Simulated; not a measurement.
# PtSnHf, a composed functional: a self-consistent calculation at fixed positions

Program: an electronic-structure code (development build), plane waves with its own PAW datasets. The cell is disordered. It was generated, and needn't be a real material.

## Input

Lengths are in Å, energies in eV and positions fractional. Keys for the starting density, mixing and convergence are left out.

```yaml
crystal:
  lattice:
    - [3.92121, -0.388809, -0.000719]
    - [-0.188305, 3.657599, 0.123651]
    - [0.543532, 0.309816, 4.585092]
  atoms:
    - { symbol: Pt, position: [0.286785, 0.614035, 0.090737] }
    - { symbol: Sn, position: [0.318364, 0.347128, 0.628536] }
    - { symbol: Hf, position: [0.803159, 0.981874, 0.354107] }
kpoints:
  mp_grid: { grid: [5, 5, 4], shift: [0.5, 0.5, 0.5] }
magnetization:
  spin_polarized: false
scf:
  occupations: { method: fermi_dirac }
  lower_state_search: "off"
hamiltonian:
  pseudopotentials: { kind: paw }
  xc:
    exchange: { pbe: { weight: 1.0, kappa: 0.683, mu: 0.1954 } }
    correlation: pbesol
basis:
  ecutwfc: 420
```

## Result

- Free energy: -34206.1169 eV per cell, -11402.0390 eV per atom (its zero depends on the PAW datasets)
- Energy extrapolated to zero smearing: -34206.0906 eV per cell
- Valence electrons: 58
- k-points at the start of the run: 50
- Spin: not polarised

Electrons near each atom are the smooth valence density's integral over a sphere (radii in Å: Pt 1.40, Sn 1.40, Hf 1.40). The spheres may overlap, only waves up to 11 Å⁻¹ are summed, and the values aren't ionic charges.

| Atom | Electrons |
|---|---|
| Pt 1 | 17.19 |
| Sn 2 | 12.69 |
| Hf 3 | 24.00 |

Long-wave Fourier components of the smooth valence density, as the integral over the cell of the density times exp(-iG·r), in electrons:

| h k l | d, Å | Re | Im |
|---|---|---|---|
| 0 0 1 | 4.570 | -8.38 | -16.9 |
| 1 0 0 | 3.865 | -0.56 | -2.92 |
| 0 1 0 | 3.600 | 4.22 | 2.72 |
| 1 0 1 | 3.154 | 9.71 | -20.1 |
| 0 1 1 | 2.997 | -3.87 | -3.11 |
| 1 -1 0 | 2.877 | 10.2 | 25.8 |
| 1 0 -1 | 2.783 | -15.0 | -7.59 |
| 0 1 -1 | 2.685 | -22.3 | 20.2 |
| 1 1 0 | 2.445 | 6.86 | 25.1 |
| 1 -1 1 | 2.439 | 2.10 | -0.80 |
| 1 -1 -1 | 2.430 | -25.5 | -4.32 |
| 1 1 1 | 2.311 | 15.3 | -16.3 |
| 0 0 2 | 2.285 | -0.68 | 0.28 |
| 1 0 2 | 2.086 | -24.4 | 2.12 |

This state isn't known to be the ground state.
